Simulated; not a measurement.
# Gd2Mo2C3, r2SCAN: a self-consistent calculation at fixed positions

Program: an electronic-structure code (development build), plane waves with its own PAW datasets. The cell matches entry 8102897 of the Crystallography Open Database, at 1.043 times its volume per atom.

## Input

Lengths are in Å, energies in eV and positions fractional. Keys for the starting density, mixing and convergence are left out.

```yaml
crystal:
  lattice:
    - [0.0, 3.404721, 0.0]
    - [6.018472, -1.702361, 0.0]
    - [2.290832, 0.0, -5.368183]
  atoms:
    - { symbol: Gd, position: [0.39147, 0.78294, 0.81937] }
    - { symbol: Gd, position: [0.60853, 0.21706, 0.18063] }
    - { symbol: Mo, position: [0.15766, 0.31532, 0.6741] }
    - { symbol: Mo, position: [0.84234, 0.68468, 0.3259] }
    - { symbol: C, position: [0.2512, 0.5024, 0.268] }
    - { symbol: C, position: [0.7488, 0.4976, 0.732] }
    - { symbol: C, position: [0.0, 0.0, 0.0] }
kpoints:
  mp_grid: { grid: [6, 3, 4], shift: [0.0, 0.5, 0.5] }
magnetization:
  spin_polarized: false
scf:
  occupations: { method: fermi_dirac }
  lower_state_search: standard
hamiltonian:
  pseudopotentials: { kind: paw }
  xc: r2scan
total_charge: 1
basis:
  ecutwfc: 500
```

## Result

- Free energy: -29383.1633 eV per cell, -4197.5948 eV per atom (its zero depends on the PAW datasets)
- Energy extrapolated to zero smearing: -29382.9787 eV per cell
- Valence electrons: 75
- k-points at the start of the run: 36
- Spin: not polarised

Electrons near each atom are the smooth valence density's integral over a sphere (radii in Å: Gd 1.40, Mo 1.40, C 1.06). The spheres may overlap, only waves up to 11 Å⁻¹ are summed, and the values aren't ionic charges.

| Atom | Electrons |
|---|---|
| Gd 1 | 15.81 |
| Gd 2 | 15.81 |
| Mo 3 | 12.78 |
| Mo 4 | 12.78 |
| C 5 | 3.82 |
| C 6 | 3.82 |
| C 7 | 3.76 |

Long-wave Fourier components of the smooth valence density, as its integral over the cell times exp(-iG·r), in electrons:

| h k l | d, Å | Re | Im |
|---|---|---|---|
| 0 1 0 | 5.535 | -6.56 | 0.00 |
| 0 0 1 | 5.368 | 4.83 | 0.00 |
| 0 1 1 | 4.944 | 3.23 | 0.00 |
| 0 1 -1 | 3.266 | 14.6 | 0.00 |
| 1 0 0 | 3.254 | -5.65 | 0.00 |
| 1 -1 0 | 3.254 | -5.67 | 0.00 |
| 0 2 1 | 2.983 | -19.1 | 0.00 |
| 1 0 1 | 2.937 | 9.99 | 0.00 |
| 1 -1 -1 | 2.937 | 10.0 | 0.00 |
| 0 1 2 | 2.904 | -18.7 | 0.00 |
| 0 2 0 | 2.768 | -20.8 | 0.00 |
| 0 0 2 | 2.684 | -21.9 | 0.00 |
| 1 0 -1 | 2.651 | -24.0 | 0.00 |
| 1 -1 1 | 2.651 | -24.0 | 0.00 |

This state isn't known to be the ground state.
